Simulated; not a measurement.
# H4K2N2, a composed functional: a self-consistent calculation at fixed positions

Program: an electronic-structure code (development build), plane waves with its own PAW datasets. The cell is strained, with displaced atoms. It was generated, and needn't be a real material.

## Input

Lengths are in Å, energies in eV and positions fractional. Keys for the starting density, mixing and convergence are left out.

```yaml
crystal:
  lattice:
    - [4.597096, 0.007239, -0.004435]
    - [0.006162, 3.872577, 0.023208]
    - [-0.636379, 0.035812, 6.174138]
  atoms:
    - { symbol: H, position: [0.293055, 0.042135, 0.88289] }
    - { symbol: H, position: [0.710326, 0.532401, 0.130348] }
    - { symbol: H, position: [0.706529, 0.959468, 0.12182] }
    - { symbol: H, position: [0.285168, 0.457465, 0.881112] }
    - { symbol: K, position: [0.22912, 0.236219, 0.29411] }
    - { symbol: K, position: [0.768349, 0.73644, 0.711308] }
    - { symbol: "N", position: [0.27922, 0.252398, 0.774127] }
    - { symbol: "N", position: [0.701134, 0.754111, 0.222569] }
kpoints:
  mp_grid: { grid: [3, 3, 2], shift: [0, 0, 0] }
magnetization:
  spin_polarized: false
scf:
  occupations: { method: fermi_dirac }
hamiltonian:
  pseudopotentials: { kind: paw }
  xc: { preset: r2scan0, exx: 0.372 }
basis:
  ecutwfc: 500
```

## Result

The hybrid ran on the mesh above. Its free energy and density were then corrected to a 4×5×3 mesh, by adding the change that an r2SCAN run showed between the two meshes.

- Free energy: -3920.3708 eV per cell, -490.0464 eV per atom (its zero depends on the PAW datasets)
- Valence electrons: 32
- k-points at the start of the run: 10
- Spin: not polarised

Electrons near each atom are the smooth valence density's integral over a sphere (radii in Å: H 0.66, K 1.40, N 1.02). The spheres may overlap, only waves up to 11 Å⁻¹ are summed, and the values aren't ionic charges.

| Atom | Electrons |
|---|---|
| H 1 | 0.93 |
| H 2 | 0.94 |
| H 3 | 1.00 |
| H 4 | 0.95 |
| K 5 | 7.83 |
| K 6 | 7.83 |
| N 7 | 5.16 |
| N 8 | 5.21 |

Long-wave Fourier components of the smooth valence density, as its integral over the cell times exp(-iG·r), in electrons:

| h k l | d, Å | Re | Im |
|---|---|---|---|
| 0 0 1 | 6.173 | 0.05 | 0.03 |
| 1 0 0 | 4.572 | -1.28 | -0.13 |
| 0 1 0 | 3.872 | 0.05 | -0.03 |
| 1 0 -1 | 3.871 | 0.64 | -0.24 |
| 1 0 1 | 3.505 | -2.86 | 0.59 |
| 0 1 1 | 3.298 | -2.26 | -0.83 |
| 0 1 -1 | 3.263 | 2.26 | 1.25 |
| 0 0 2 | 3.087 | -16.0 | 0.18 |
| 1 1 0 | 2.961 | -17.4 | -1.22 |
| 1 -1 0 | 2.949 | 17.3 | -0.20 |
| 1 -1 -1 | 2.743 | -3.81 | 0.18 |
| 1 1 -1 | 2.732 | 3.72 | 0.42 |
| 1 0 -2 | 2.691 | -7.88 | -0.38 |
| 1 1 1 | 2.612 | -1.69 | -0.03 |

This state isn't known to be the ground state.
